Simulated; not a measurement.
# Ti2Cl4, r2SCAN: a self-consistent calculation at fixed positions

Program: an electronic-structure code (development build), plane waves with its own PAW datasets. The cell is a known structure type with other elements put in, at an estimated volume. It was generated, and needn't be a real material.

## Input

Lengths are in Å, energies in eV and positions fractional. Keys for the starting density, mixing and convergence are left out.

```yaml
crystal:
  lattice:
    - [1.770809, 3.067134, 0.0]
    - [-1.770809, 1.022381, 5.774334]
    - [3.541618, -2.044753, 5.774334]
  atoms:
    - { symbol: Ti, position: [0.0, 0.0, 0.0], spin: 1.0 }
    - { symbol: Ti, position: [0.5, 0.5, 0.5], spin: 1.0 }
    - { symbol: Cl, position: [0.0, 0.5, 0.25] }
    - { symbol: Cl, position: [0.5, 0.0, 0.75] }
    - { symbol: Cl, position: [0.0, 0.5, 0.75] }
    - { symbol: Cl, position: [0.5, 0.0, 0.25] }
kpoints:
  mp_grid: { grid: [5, 4, 3], shift: [0.5, 0.0, 0.0] }
magnetization:
  spin_polarized: true
scf:
  occupations: { method: fermi_dirac }
hamiltonian:
  pseudopotentials: { kind: paw }
  xc: r2scan
basis:
  ecutwfc: 500
```

## Result

- Free energy: -9353.5815 eV per cell, -1558.9303 eV per atom (its zero depends on the PAW datasets)
- Energy extrapolated to zero smearing: -9353.5689 eV per cell
- Valence electrons: 52
- k-points at the start of the run: 31 (the crystal's symmetry wasn't imposed)
- Spin: collinear
- Total spin moment of the cell: about 0.0 μB

Electrons near each atom are the smooth valence density's integral over a sphere (radii in Å: Ti 1.40, Cl 1.28). The spheres may overlap, only waves up to 11 Å⁻¹ are summed, and the values aren't ionic charges. The spin moments are the program's own, from other spheres that don't overlap.

| Atom | Electrons | Spin moment, μB |
|---|---|---|
| Ti 1 | 10.87 | -1.39 |
| Ti 2 | 10.87 | 1.39 |
| Cl 3 | 6.32 | 0.00 |
| Cl 4 | 6.32 | 0.00 |
| Cl 5 | 6.32 | 0.00 |
| Cl 6 | 6.32 | 0.00 |

Long-wave Fourier components of the smooth valence density, as its integral over the cell times exp(-iG·r), in electrons:

| h k l | d, Å | Re | Im |
|---|---|---|---|
| 0 1 1 | 5.774 | 20.3 | 0.00 |
| 1 0 -1 | 3.020 | 14.6 | 0.00 |
| 0 1 -1 | 3.020 | 14.6 | 0.00 |
| 1 0 1 | 3.020 | 14.6 | 0.00 |
| 1 1 0 | 2.891 | 0.93 | 0.00 |
| 0 0 2 | 2.891 | 0.92 | 0.00 |
| 1 -1 0 | 2.891 | 0.93 | 0.00 |
| 0 2 2 | 2.887 | 1.09 | 0.00 |
| 1 -1 -2 | 2.503 | 22.9 | 0.00 |
| 0 2 0 | 2.503 | 22.7 | 0.00 |
| 1 1 2 | 2.503 | 22.9 | 0.00 |
| 1 2 1 | 2.296 | 11.5 | 0.00 |
| 0 1 3 | 2.296 | 11.5 | 0.00 |
| 1 -2 -1 | 2.296 | 11.5 | 0.00 |

This state isn't known to be the ground state.
